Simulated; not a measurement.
# Cs4Ag2Sb2, r2SCAN: a self-consistent calculation at fixed positions

Program: an electronic-structure code (development build), plane waves with its own PAW datasets. The cell is a known structure type with other elements put in, at an estimated volume. It was generated, and needn't be a real material.

## Input

Lengths are in Å, energies in eV and positions fractional. Keys for the starting density, mixing and convergence are left out.

```yaml
crystal:
  lattice:
    - [5.501609, 4.368615, 0.0]
    - [5.501609, -4.368615, 0.0]
    - [0.0, 0.0, -6.618794]
  atoms:
    - { symbol: Cs, position: [0.6822, 0.9744, 0.76] }
    - { symbol: Cs, position: [0.3178, 0.0256, 0.26] }
    - { symbol: Cs, position: [0.9744, 0.6822, 0.24] }
    - { symbol: Cs, position: [0.0256, 0.3178, 0.74] }
    - { symbol: Ag, position: [0.5023, 0.5023, 0.0] }
    - { symbol: Ag, position: [0.4977, 0.4977, 0.5] }
    - { symbol: Sb, position: [0.237, 0.763, 0.75] }
    - { symbol: Sb, position: [0.763, 0.237, 0.25] }
kpoints:
  mp_grid: { grid: [3, 3, 3], shift: [0.0, 0.0, 0.0] }
magnetization:
  spin_polarized: false
scf:
  occupations: { method: fermi_dirac }
  lower_state_search: "off"
hamiltonian:
  pseudopotentials: { kind: paw }
  xc: r2scan
basis:
  ecutwfc: 500
```

## Result

- Free energy: -50953.5401 eV per cell, -6369.1925 eV per atom (its zero depends on the PAW datasets)
- Energy extrapolated to zero smearing: -50953.5397 eV per cell
- Valence electrons: 104
- k-points at the start of the run: 8
- Spin: not polarised

Electrons near each atom are the smooth valence density's integral over a sphere (radii in Å: Cs 1.40, Ag 1.40, Sb 1.40). The spheres may overlap, only waves up to 11 Å⁻¹ are summed, and the values aren't ionic charges.

| Atom | Electrons |
|---|---|
| Cs 1 | 6.70 |
| Cs 2 | 6.70 |
| Cs 3 | 6.70 |
| Cs 4 | 6.70 |
| Ag 5 | 17.98 |
| Ag 6 | 17.98 |
| Sb 7 | 13.15 |
| Sb 8 | 13.15 |

Long-wave Fourier components of the smooth valence density, as its integral over the cell times exp(-iG·r), in electrons:

| h k l | d, Å | Re | Im |
|---|---|---|---|
| 0 1 0 | 6.842 | -24.7 | 0.00 |
| 1 0 0 | 6.842 | -24.7 | 0.00 |
| 1 1 0 | 5.502 | 45.3 | 0.00 |
| 0 1 1 | 4.757 | -15.8 | 1.21 |
| 0 1 -1 | 4.757 | 15.8 | 1.21 |
| 1 0 1 | 4.757 | 15.8 | 1.21 |
| 1 0 -1 | 4.757 | -15.8 | 1.21 |
| 1 -1 0 | 4.369 | 2.63 | 0.00 |
| 1 1 1 | 4.231 | 0.00 | 0.15 |
| 1 1 -1 | 4.231 | 0.00 | 0.15 |
| 1 -1 1 | 3.646 | -12.5 | 0.00 |
| 1 -1 -1 | 3.646 | 12.5 | 0.00 |
| 0 2 0 | 3.421 | 10.3 | 0.00 |
| 2 0 0 | 3.421 | 10.3 | 0.00 |

This state isn't known to be the ground state.
